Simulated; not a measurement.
# F6ZnTi, a composed functional: a self-consistent calculation at fixed positions

Program: an electronic-structure code (development build), plane waves with its own PAW datasets. The cell is a known structure type with other elements put in, then strained and with its atoms displaced. It was generated, and needn't be a real material.

## Input

Lengths are in Å, energies in eV and positions fractional. Keys for the starting density, mixing and convergence are left out.

```yaml
crystal:
  lattice:
    - [5.152428, -0.044637, 0.005665]
    - [-2.614871, 4.540538, 0.074014]
    - [-2.5841, 1.606697, 4.632328]
  atoms:
    - { symbol: F, position: [0.386291, 0.959648, 0.21395] }
    - { symbol: F, position: [0.06254, 0.22407, 0.225802] }
    - { symbol: F, position: [0.773288, 0.614778, 0.201229] }
    - { symbol: F, position: [0.616009, 0.01669, 0.800102] }
    - { symbol: F, position: [0.968421, 0.803263, 0.78997] }
    - { symbol: F, position: [0.216816, 0.389148, 0.800946] }
    - { symbol: Zn, position: [0.987943, 0.984454, 0.014291] }
    - { symbol: Ti, position: [0.504529, 0.489339, 0.505808] }
kpoints:
  mp_grid: { grid: [3, 3, 2], shift: [0, 0, 0] }
magnetization:
  spin_polarized: false
scf:
  occupations: { method: fermi_dirac }
hamiltonian:
  pseudopotentials: { kind: paw }
  xc: { exchange: pbesol, correlation: pbesol, exx: { coeff: 0.162 } }
basis:
  ecutwfc: 420
```

## Result

The hybrid ran on the mesh above. Its free energy and density were then corrected to a 4×4×4 mesh, by adding the change that a PBEsol run showed between the two meshes.

- Free energy: -10575.8742 eV per cell, -1321.9843 eV per atom (its zero depends on the PAW datasets)
- Valence electrons: 66
- k-points at the start of the run: 10
- Spin: not polarised

Electrons near each atom are the smooth valence density's integral over a sphere (radii in Å: F 0.96, Zn 1.40, Ti 1.40). The spheres may overlap, only waves up to 11 Å⁻¹ are summed, and the values aren't ionic charges.

| Atom | Electrons |
|---|---|
| F 1 | 6.67 |
| F 2 | 6.65 |
| F 3 | 6.73 |
| F 4 | 6.71 |
| F 5 | 6.68 |
| F 6 | 6.65 |
| Zn 7 | 13.58 |
| Ti 8 | 9.85 |

Long-wave Fourier components of the smooth valence density, as the integral over the cell of the density times exp(-iG·r), in electrons:

| h k l | d, Å | Re | Im |
|---|---|---|---|
| 0 0 1 | 4.607 | 10.9 | -0.84 |
| 1 -1 -1 | 4.305 | 7.54 | 1.26 |
| 1 0 0 | 4.253 | 5.86 | -0.10 |
| 0 1 0 | 4.250 | 7.00 | 1.16 |
| 0 1 1 | 3.841 | 16.3 | 1.90 |
| 1 -1 0 | 3.751 | 19.1 | 0.10 |
| 1 0 -1 | 3.705 | 17.2 | 1.05 |
| 1 -1 -2 | 2.762 | 17.3 | 0.50 |
| 1 0 1 | 2.753 | 15.1 | 0.34 |
| 0 1 -1 | 2.700 | 16.5 | 1.91 |
| 1 -2 -1 | 2.619 | 0.46 | -2.53 |
| 1 1 0 | 2.580 | -0.59 | 1.14 |
| 2 -1 -1 | 2.576 | 0.01 | 1.19 |
| 0 1 2 | 2.394 | -1.74 | 0.32 |

This state isn't known to be the ground state.
